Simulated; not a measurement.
# Ba2IPtO6, r2SCAN: a self-consistent calculation at fixed positions

Program: an electronic-structure code (development build), plane waves with its own PAW datasets. The cell is a known structure type with other elements put in, then strained and with its atoms displaced. It was generated, and needn't be a real material.

## Input

Lengths are in Å, energies in eV and positions fractional. Keys for the starting density, mixing and convergence are left out.

```yaml
crystal:
  lattice:
    - [-0.204024, 4.187648, 4.365367]
    - [4.210316, -0.106662, 4.268005]
    - [4.202167, 4.082137, -0.098513]
  atoms:
    - { symbol: Ba, position: [0.165826, 0.29509, 0.256718] }
    - { symbol: Ba, position: [0.728733, 0.745023, 0.784885] }
    - { symbol: I, position: [0.023868, 0.92998, 0.023532] }
    - { symbol: Pt, position: [0.476872, 0.522157, 0.507742] }
    - { symbol: O, position: [0.721088, 0.20309, 0.261108] }
    - { symbol: O, position: [0.237633, 0.71691, 0.302496] }
    - { symbol: O, position: [0.273792, 0.75238, 0.747525] }
    - { symbol: O, position: [0.702541, 0.214669, 0.768046] }
    - { symbol: O, position: [0.303942, 0.240807, 0.700291] }
    - { symbol: O, position: [0.720589, 0.698693, 0.269661] }
kpoints:
  mp_grid: { grid: [4, 4, 4], shift: [0.5, 0.0, 0.0] }
magnetization:
  spin_polarized: false
scf:
  occupations: { method: fermi_dirac, width: 0.0184 }
  lower_state_search: "off"
hamiltonian:
  pseudopotentials: { kind: paw }
  xc: r2scan
basis:
  ecutwfc: 500
```

## Result

- Free energy: -35400.9106 eV per cell, -3540.0911 eV per atom (its zero depends on the PAW datasets)
- Energy extrapolated to zero smearing: -35400.9090 eV per cell
- Valence electrons: 91
- k-points at the start of the run: 32
- Spin: not polarised

Electrons near each atom are the smooth valence density's integral over a sphere (radii in Å: Ba 1.40, I 1.40, Pt 1.40, O 0.95). The spheres may overlap, only waves up to 11 Å⁻¹ are summed, and the values aren't ionic charges.

| Atom | Electrons |
|---|---|
| Ba 1 | 7.35 |
| Ba 2 | 7.35 |
| I 3 | 15.09 |
| Pt 4 | 17.60 |
| O 5 | 5.52 |
| O 6 | 5.77 |
| O 7 | 5.71 |
| O 8 | 5.58 |
| O 9 | 5.58 |
| O 10 | 5.75 |

Long-wave Fourier components of the smooth valence density, as its integral over the cell times exp(-iG·r), in electrons:

| h k l | d, Å | Re | Im |
|---|---|---|---|
| 1 0 0 | 5.104 | -4.60 | -3.18 |
| 0 1 0 | 4.957 | -3.83 | 7.71 |
| 0 0 1 | 4.935 | -4.10 | -1.34 |
| 1 1 1 | 4.790 | -4.08 | 1.88 |
| 1 1 0 | 4.363 | 24.5 | 6.02 |
| 0 1 1 | 4.301 | 24.8 | 5.64 |
| 1 0 1 | 4.184 | 25.6 | -4.02 |
| 1 0 -1 | 3.134 | 18.9 | 10.1 |
| 1 -1 0 | 3.077 | 15.4 | -0.63 |
| 0 1 -1 | 3.023 | 17.7 | 1.36 |
| 2 1 1 | 3.017 | 18.5 | 0.55 |
| 1 2 1 | 2.996 | 17.7 | 0.94 |
| 1 1 2 | 2.927 | 18.0 | 0.76 |
| 2 1 0 | 2.661 | -1.86 | -2.35 |

This state isn't known to be the ground state.
